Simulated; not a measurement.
# La2F6, r2SCAN: a self-consistent calculation at fixed positions

Program: an electronic-structure code (development build), plane waves with its own PAW datasets. The cell matches entry 9009994 of the Crystallography Open Database, at 1.025 times its volume per atom.

## Input

Lengths are in Å, energies in eV and positions fractional. Keys for the starting density, mixing and convergence are left out.

```yaml
crystal:
  lattice:
    - [4.18202287, 0.0, 0.0]
    - [-2.09101144, 3.62173464, 0.0]
    - [0.0, 0.0, 7.41431924]
  atoms:
    - { symbol: La, position: [0.33333, 0.66667, 0.25] }
    - { symbol: La, position: [0.66666, 0.33333, 0.75] }
    - { symbol: F, position: [0.0, 0.0, 0.25] }
    - { symbol: F, position: [0.0, 0.0, 0.75] }
    - { symbol: F, position: [0.33333, 0.66667, 0.57] }
    - { symbol: F, position: [0.66666, 0.33333, 0.07] }
    - { symbol: F, position: [0.33333, 0.66667, 0.93] }
    - { symbol: F, position: [0.66667, 0.33334, 0.43] }
kpoints:
  mp_grid: { grid: [5, 5, 3], shift: [0.0, 0.0, 0.5] }
magnetization:
  spin_polarized: false
scf:
  occupations: { method: gaussian, width: 0.2746 }
  lower_state_search: "off"
hamiltonian:
  pseudopotentials: { kind: paw }
  xc: r2scan
basis:
  ecutwfc: 500
```

## Result

- Free energy: -17406.2842 eV per cell, -2175.7855 eV per atom (its zero depends on the PAW datasets)
- Energy extrapolated to zero smearing: -17406.2842 eV per cell
- Valence electrons: 64
- k-points at the start of the run: 10
- Spin: not polarised

Electrons near each atom are the smooth valence density's integral over a sphere (radii in Å: La 1.40, F 0.96). The spheres may overlap, only waves up to 11 Å⁻¹ are summed, and the values aren't ionic charges.

| Atom | Electrons |
|---|---|
| La 1 | 8.05 |
| La 2 | 8.05 |
| F 3 | 6.78 |
| F 4 | 6.78 |
| F 5 | 6.75 |
| F 6 | 6.75 |
| F 7 | 6.75 |
| F 8 | 6.75 |

Long-wave Fourier components of the smooth valence density, as its integral over the cell times exp(-iG·r), in electrons:

| h k l | d, Å | Re | Im |
|---|---|---|---|
| 0 0 2 | 3.707 | -7.27 | 0.00 |
| 0 1 0 | 3.622 | -5.25 | 0.00 |
| 1 0 0 | 3.622 | -5.25 | 0.00 |
| 1 -1 0 | 3.622 | -5.25 | 0.00 |
| 0 1 1 | 3.254 | -0.67 | 0.00 |
| 0 1 -1 | 3.254 | 0.67 | 0.00 |
| 1 0 1 | 3.254 | 0.67 | 0.00 |
| 1 0 -1 | 3.254 | -0.67 | 0.00 |
| 1 -1 1 | 3.254 | -0.67 | 0.00 |
| 1 -1 -1 | 3.254 | 0.67 | 0.00 |
| 0 1 2 | 2.591 | -13.6 | 0.00 |
| 0 1 -2 | 2.591 | -13.6 | 0.00 |
| 1 0 2 | 2.591 | -13.6 | 0.00 |
| 1 0 -2 | 2.591 | -13.6 | 0.00 |

This state isn't known to be the ground state.
